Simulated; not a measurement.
# Ba2Ge2O6, PBE: a self-consistent calculation at fixed positions

Program: an electronic-structure code (development build), plane waves with its own PAW datasets. The cell is a known structure type with other elements put in, at an estimated volume. It was generated, and needn't be a real material.

## Input

Lengths are in Å, energies in eV and positions fractional. Keys for the starting density, mixing and convergence are left out.

```yaml
crystal:
  lattice:
    - [2.789743, 4.831977, 0.0]
    - [-2.789743, 4.831977, 0.0]
    - [-2.789743, 1.610655, 5.176634]
  atoms:
    - { symbol: Ba, position: [0.359, 0.282, 0.077] }
    - { symbol: Ba, position: [0.641, 0.718, 0.923] }
    - { symbol: Ge, position: [0.15363, 0.69274, 0.46089] }
    - { symbol: Ge, position: [0.84637, 0.30726, 0.53911] }
    - { symbol: O, position: [0.5606, 0.2231, 0.7308] }
    - { symbol: O, position: [0.2163, 0.8298, 0.7308] }
    - { symbol: O, position: [0.9539, 0.4855, 0.7308] }
    - { symbol: O, position: [0.4394, 0.7769, 0.2692] }
    - { symbol: O, position: [0.7837, 0.1702, 0.2692] }
    - { symbol: O, position: [0.0461, 0.5145, 0.2692] }
kpoints:
  mp_grid: { grid: [4, 5, 4], shift: [0.0, 0.5, 0.5] }
magnetization:
  spin_polarized: false
scf:
  occupations: { method: fermi_dirac }
  lower_state_search: "off"
hamiltonian:
  pseudopotentials: { kind: paw }
  xc: pbe
basis:
  ecutwfc: 420
```

## Result

- Free energy: -23893.5609 eV per cell, -2389.3561 eV per atom (its zero depends on the PAW datasets)
- Energy extrapolated to zero smearing: -23893.5608 eV per cell
- Valence electrons: 84
- k-points at the start of the run: 40
- Spin: not polarised

Electrons near each atom are the smooth valence density's integral over a sphere (radii in Å: Ba 1.40, Ge 1.40, O 0.95). The spheres may overlap, only waves up to 11 Å⁻¹ are summed, and the values aren't ionic charges.

| Atom | Electrons |
|---|---|
| Ba 1 | 7.79 |
| Ba 2 | 7.79 |
| Ge 3 | 12.87 |
| Ge 4 | 12.87 |
| O 5 | 5.65 |
| O 6 | 5.65 |
| O 7 | 5.65 |
| O 8 | 5.65 |
| O 9 | 5.65 |
| O 10 | 5.65 |

Long-wave Fourier components of the smooth valence density, as the integral over the cell of the density times exp(-iG·r), in electrons:

| h k l | d, Å | Re | Im |
|---|---|---|---|
| 0 0 1 | 5.177 | -15.0 | 0.00 |
| 1 0 0 | 4.614 | 7.76 | 0.00 |
| 0 1 1 | 4.614 | 7.76 | 0.00 |
| 1 1 0 | 4.614 | 7.76 | 0.00 |
| 1 0 -1 | 4.103 | -13.5 | 0.00 |
| 0 1 0 | 4.103 | -13.5 | 0.00 |
| 1 1 1 | 4.103 | -13.5 | 0.00 |
| 1 0 1 | 3.026 | -18.2 | 0.00 |
| 1 1 -1 | 3.026 | -18.2 | 0.00 |
| 0 1 2 | 3.026 | -18.2 | 0.00 |
| 2 1 0 | 2.790 | 12.1 | 0.00 |
| 1 -1 -1 | 2.790 | 12.1 | 0.00 |
| 1 2 1 | 2.790 | 12.1 | 0.00 |
| 0 1 -1 | 2.613 | 2.18 | 0.00 |

This state isn't known to be the ground state.
